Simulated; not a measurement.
# Au2In4Yb2, PBE: a self-consistent calculation at fixed positions

Program: an electronic-structure code (development build), plane waves with its own PAW datasets. The cell matches entry 4027821 of the Crystallography Open Database, at 0.960 times its volume per atom.

## Input

Lengths are in Å, energies in eV and positions fractional. Keys for the starting density, mixing and convergence are left out.

```yaml
crystal:
  lattice:
    - [2.24876485, 5.30943295, 0.0]
    - [2.24876485, -5.30943295, 0.0]
    - [0.0, 0.0, -7.45017422]
  atoms:
    - { symbol: Au, position: [0.78901, 0.21099, 0.75] }
    - { symbol: Au, position: [0.21099, 0.78901, 0.25] }
    - { symbol: In, position: [0.36479, 0.63521, 0.94911] }
    - { symbol: In, position: [0.63521, 0.36479, 0.44911] }
    - { symbol: In, position: [0.63521, 0.36479, 0.05089] }
    - { symbol: In, position: [0.36479, 0.63521, 0.55089] }
    - { symbol: Yb, position: [0.07562, 0.92438, 0.75] }
    - { symbol: Yb, position: [0.92438, 0.07562, 0.25] }
kpoints:
  mp_grid: { grid: [4, 4, 3], shift: [0.0, 0.0, 0.0] }
magnetization:
  spin_polarized: false
scf:
  occupations: { method: fermi_dirac, width: 0.0249 }
hamiltonian:
  pseudopotentials: { kind: paw }
  xc: pbe
basis:
  ecutwfc: 420
```

## Result

- Free energy: -76283.8509 eV per cell, -9535.4814 eV per atom (its zero depends on the PAW datasets)
- Energy extrapolated to zero smearing: -76283.8461 eV per cell
- Valence electrons: 138
- k-points at the start of the run: 14
- Spin: not polarised

Electrons near each atom are the smooth valence density's integral over a sphere (radii in Å: Au 1.40, In 1.40, Yb 1.40). The spheres may overlap, only waves up to 11 Å⁻¹ are summed, and the values aren't ionic charges.

| Atom | Electrons |
|---|---|
| Au 1 | 18.00 |
| Au 2 | 18.00 |
| In 3 | 11.59 |
| In 4 | 11.59 |
| In 5 | 11.59 |
| In 6 | 11.59 |
| Yb 7 | 22.04 |
| Yb 8 | 22.04 |

Long-wave Fourier components of the smooth valence density, as its integral over the cell times exp(-iG·r), in electrons:

| h k l | d, Å | Re | Im |
|---|---|---|---|
| 1 -1 0 | 5.309 | -9.76 | 0.00 |
| 1 -1 1 | 4.324 | 5.56 | 0.00 |
| 1 -1 -1 | 4.324 | -5.56 | 0.00 |
| 0 1 0 | 4.141 | 16.0 | 0.00 |
| 1 0 0 | 4.141 | 16.0 | 0.00 |
| 0 0 2 | 3.725 | -35.6 | 0.00 |
| 0 1 1 | 3.620 | 1.44 | 0.00 |
| 0 1 -1 | 3.620 | -1.44 | 0.00 |
| 1 0 1 | 3.620 | -1.44 | 0.00 |
| 1 0 -1 | 3.620 | 1.44 | 0.00 |
| 1 -1 2 | 3.049 | -1.46 | 0.00 |
| 1 -1 -2 | 3.049 | -1.46 | 0.00 |
| 1 -2 0 | 2.781 | 13.3 | 0.00 |
| 2 -1 0 | 2.781 | 13.3 | 0.00 |

This state isn't known to be the ground state.
